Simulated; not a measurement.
# Ag2Te4Ga2, PBE0: a self-consistent calculation at fixed positions

Program: an electronic-structure code (development build), plane waves with its own PAW datasets. The cell is strained, with displaced atoms. It was generated, and needn't be a real material.

## Input

Lengths are in Å, energies in eV and positions fractional. Keys for the starting density, mixing and convergence are left out.

```yaml
crystal:
  lattice:
    - [-0.121063, 6.570017, 0.277912]
    - [6.515355, -0.121063, 0.17633]
    - [3.029734, 2.96062, -5.796921]
  atoms:
    - { symbol: Ag, position: [0.022771, 0.987296, 0.962446] }
    - { symbol: Ag, position: [0.747618, 0.158582, 0.558343] }
    - { symbol: Te, position: [0.395639, 0.364931, 0.748054] }
    - { symbol: Te, position: [0.610699, 0.085157, 0.257661] }
    - { symbol: Te, position: [0.889022, 0.826029, 0.762321] }
    - { symbol: Te, position: [0.151089, 0.656935, 0.231665] }
    - { symbol: Ga, position: [0.51192, 0.522273, 0.972959] }
    - { symbol: Ga, position: [0.277195, 0.81056, 0.451595] }
kpoints:
  mp_grid: { grid: [2, 2, 2], shift: [0, 0, 0] }
magnetization:
  spin_polarized: false
scf:
  occupations: { method: fermi_dirac }
hamiltonian:
  pseudopotentials: { kind: paw }
  xc: pbe0
basis:
  ecutwfc: 420
```

## Result

The hybrid ran on the mesh above. Its free energy and density were then corrected to a 3×3×3 mesh, by adding the change that a PBE run showed between the two meshes.

- Free energy: -50688.3936 eV per cell, -6336.0492 eV per atom (its zero depends on the PAW datasets)
- Valence electrons: 128
- k-points at the start of the run: 8
- Spin: not polarised

Electrons near each atom are the smooth valence density's integral over a sphere (radii in Å: Ag 1.40, Te 1.40, Ga 1.40). The spheres may overlap, only waves up to 11 Å⁻¹ are summed, and the values aren't ionic charges.

| Atom | Electrons |
|---|---|
| Ag 1 | 18.19 |
| Ag 2 | 18.08 |
| Te 3 | 14.14 |
| Te 4 | 14.23 |
| Te 5 | 14.33 |
| Te 6 | 14.17 |
| Ga 7 | 11.83 |
| Ga 8 | 12.09 |

Long-wave Fourier components of the smooth valence density, as the integral over the cell of the density times exp(-iG·r), in electrons:

| h k l | d, Å | Re | Im |
|---|---|---|---|
| 0 0 1 | 6.000 | 2.80 | 8.60 |
| 1 0 0 | 5.972 | 0.10 | 2.11 |
| 0 1 0 | 5.860 | 20.3 | 5.68 |
| 0 1 1 | 5.586 | 1.96 | 5.58 |
| 1 0 1 | 5.547 | -2.26 | -2.74 |
| 1 -1 0 | 4.711 | 1.15 | -2.30 |
| 1 1 1 | 4.523 | -0.34 | 0.85 |
| 1 1 0 | 3.800 | 43.5 | 43.1 |
| 1 -1 -1 | 3.745 | 39.2 | -54.9 |
| 1 -1 1 | 3.667 | 48.7 | 37.9 |
| 1 0 -1 | 3.555 | 17.3 | -9.81 |
| 0 1 -1 | 3.498 | -15.4 | 9.07 |
| 1 1 2 | 3.450 | 46.9 | -36.2 |
| 0 1 2 | 3.324 | -2.23 | -0.32 |

This state isn't known to be the ground state.
